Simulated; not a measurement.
# Sr2NBr, r2SCAN: a self-consistent calculation at fixed positions

Program: an electronic-structure code (development build), plane waves with its own PAW datasets. The cell is a slab in vacuum. It was generated, and needn't be a real material.

## Input

Lengths are in Å, energies in eV and positions fractional. Keys for the starting density, mixing and convergence are left out.

```yaml
crystal:
  lattice:
    - [3.858399, 0.0, 0.0]
    - [1.861223, -7.308123, 0.0]
    - [0.0, 0.0, 19.55044496]
  atoms:
    - { symbol: Sr, position: [0.398659, 0.329374, 0.4737091] }
    - { symbol: Sr, position: [0.187058, 0.724868, 0.56522729] }
    - { symbol: "N", position: [0.783659, 0.541385, 0.52030216] }
    - { symbol: Br, position: [0.051709, 0.004995, 0.43477271] }
kpoints:
  mp_grid: { grid: [5, 3, 1], shift: [0.5, 0.0, 0.0] }
magnetization:
  spin_polarized: false
scf:
  occupations: { method: gaussian, width: 0.1629 }
  lower_state_search: "off"
hamiltonian:
  pseudopotentials: { kind: paw }
  xc: r2scan
efield:
  axis: 3
  dipole_correction: true
basis:
  ecutwfc: 500
```

## Result

- Free energy: -10291.1485 eV per cell, -2572.7871 eV per atom (its zero depends on the PAW datasets)
- Energy extrapolated to zero smearing: -10291.1482 eV per cell
- Valence electrons: 32
- k-points at the start of the run: 8
- Spin: not polarised

Electrons near each atom are the smooth valence density's integral over a sphere (radii in Å: Sr 1.40, N 1.02, Br 1.40). The spheres may overlap, only waves up to 11 Å⁻¹ are summed, and the values aren't ionic charges.

| Atom | Electrons |
|---|---|
| Sr 1 | 8.02 |
| Sr 2 | 8.09 |
| N 3 | 4.61 |
| Br 4 | 6.10 |

Long-wave Fourier components of the smooth valence density, as its integral over the cell times exp(-iG·r), in electrons:

| h k l | d, Å | Re | Im |
|---|---|---|---|
| 0 0 1 | 19.550 | -29.9 | 0.11 |
| 0 0 2 | 9.775 | 24.2 | -0.14 |
| 0 1 0 | 7.308 | -4.06 | 2.04 |
| 0 1 1 | 6.846 | -0.11 | -4.58 |
| 0 1 -1 | 6.846 | 8.82 | 1.62 |
| 0 0 3 | 6.517 | -16.6 | 0.07 |
| 0 1 2 | 5.853 | 2.92 | 5.32 |
| 0 1 -2 | 5.853 | -13.1 | -5.36 |
| 0 0 4 | 4.888 | 8.97 | 0.08 |
| 0 1 3 | 4.864 | -4.13 | -4.28 |
| 0 1 -3 | 4.864 | 15.8 | 8.18 |
| 0 1 4 | 4.063 | 3.99 | 2.04 |
| 0 1 -4 | 4.063 | -16.5 | -9.51 |
| 0 0 5 | 3.910 | -2.86 | -0.34 |

This state isn't known to be the ground state.
